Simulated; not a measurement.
# C4Ag4S4N4, a composed functional: a self-consistent calculation at fixed positions

Program: an electronic-structure code (development build), plane waves with its own PAW datasets. The cell is disordered. It was generated, and needn't be a real material.

## Input

Lengths are in Å, energies in eV and positions fractional. Keys for the starting density, mixing and convergence are left out.

```yaml
crystal:
  lattice:
    - [6.48768, -0.601096, 0.369166]
    - [0.417978, 7.168153, -0.030178]
    - [0.34754, -1.23105, 6.632705]
  atoms:
    - { symbol: C, position: [0.585104, 0.801828, 0.705213] }
    - { symbol: C, position: [0.871387, 0.690962, 0.402451] }
    - { symbol: C, position: [0.54292, 0.501616, 0.518815] }
    - { symbol: C, position: [0.755385, 0.010344, 0.022414] }
    - { symbol: Ag, position: [0.509935, 0.838037, 0.314109] }
    - { symbol: Ag, position: [0.404507, 0.247626, 0.191019] }
    - { symbol: Ag, position: [0.896702, 0.297219, 0.318085] }
    - { symbol: Ag, position: [0.985385, 0.700438, 0.791488] }
    - { symbol: S, position: [0.870527, 0.020765, 0.601338] }
    - { symbol: S, position: [0.567672, 0.272687, 0.756611] }
    - { symbol: S, position: [0.381794, 0.603418, 0.929779] }
    - { symbol: S, position: [0.086728, 0.908719, 0.206986] }
    - { symbol: "N", position: [0.184654, 0.581546, 0.260899] }
    - { symbol: "N", position: [0.764567, 0.548972, 0.099751] }
    - { symbol: "N", position: [0.095014, 0.273738, 0.763509] }
    - { symbol: "N", position: [0.305387, 0.968574, 0.870457] }
kpoints:
  mp_grid: { grid: [3, 3, 3], shift: [0.0, 0.5, 0.5] }
magnetization:
  spin_polarized: false
scf:
  occupations: { method: fermi_dirac, width: 0.1199 }
  lower_state_search: "off"
hamiltonian:
  pseudopotentials: { kind: paw }
  xc: { exchange: { b88: 0.76, rpbe: 0.24 }, correlation: pbesol }
basis:
  ecutwfc: 420
```

## Result

- Free energy: -36603.7999 eV per cell, -2287.7375 eV per atom (its zero depends on the PAW datasets)
- Energy extrapolated to zero smearing: -36603.4341 eV per cell
- Valence electrons: 136
- k-points at the start of the run: 14
- Spin: not polarised

Electrons near each atom are the smooth valence density's integral over a sphere (radii in Å: C 1.06, Ag 1.40, S 1.32, N 1.02). The spheres may overlap, only waves up to 11 Å⁻¹ are summed, and the values aren't ionic charges.

| Atom | Electrons |
|---|---|
| C 1 | 2.99 |
| C 2 | 3.01 |
| C 3 | 2.95 |
| C 4 | 2.92 |
| Ag 5 | 17.72 |
| Ag 6 | 17.71 |
| Ag 7 | 17.72 |
| Ag 8 | 17.69 |
| S 9 | 4.87 |
| S 10 | 4.82 |
| S 11 | 4.82 |
| S 12 | 4.86 |
| N 13 | 4.21 |
| N 14 | 4.15 |
| N 15 | 4.09 |
| N 16 | 4.14 |

Long-wave Fourier components of the smooth valence density, as its integral over the cell times exp(-iG·r), in electrons:

| h k l | d, Å | Re | Im |
|---|---|---|---|
| 0 1 0 | 7.059 | -1.27 | 3.91 |
| 0 0 1 | 6.593 | 1.99 | -23.7 |
| 1 0 0 | 6.476 | -0.39 | 5.21 |
| 0 1 -1 | 5.321 | 18.8 | 2.30 |
| 1 0 1 | 4.923 | -3.10 | 7.96 |
| 1 -1 0 | 4.801 | -9.09 | -4.64 |
| 1 1 0 | 4.743 | -11.8 | 0.76 |
| 0 1 1 | 4.436 | -20.9 | -1.97 |
| 1 0 -1 | 4.367 | -1.81 | -31.1 |
| 1 -1 1 | 4.341 | 20.1 | -9.20 |
| 1 1 -1 | 3.914 | 16.7 | 9.60 |
| 1 1 1 | 3.790 | -22.3 | 17.9 |
| 1 -1 -1 | 3.541 | -9.68 | -24.9 |
| 0 2 0 | 3.529 | -35.0 | 8.32 |

This state isn't known to be the ground state.
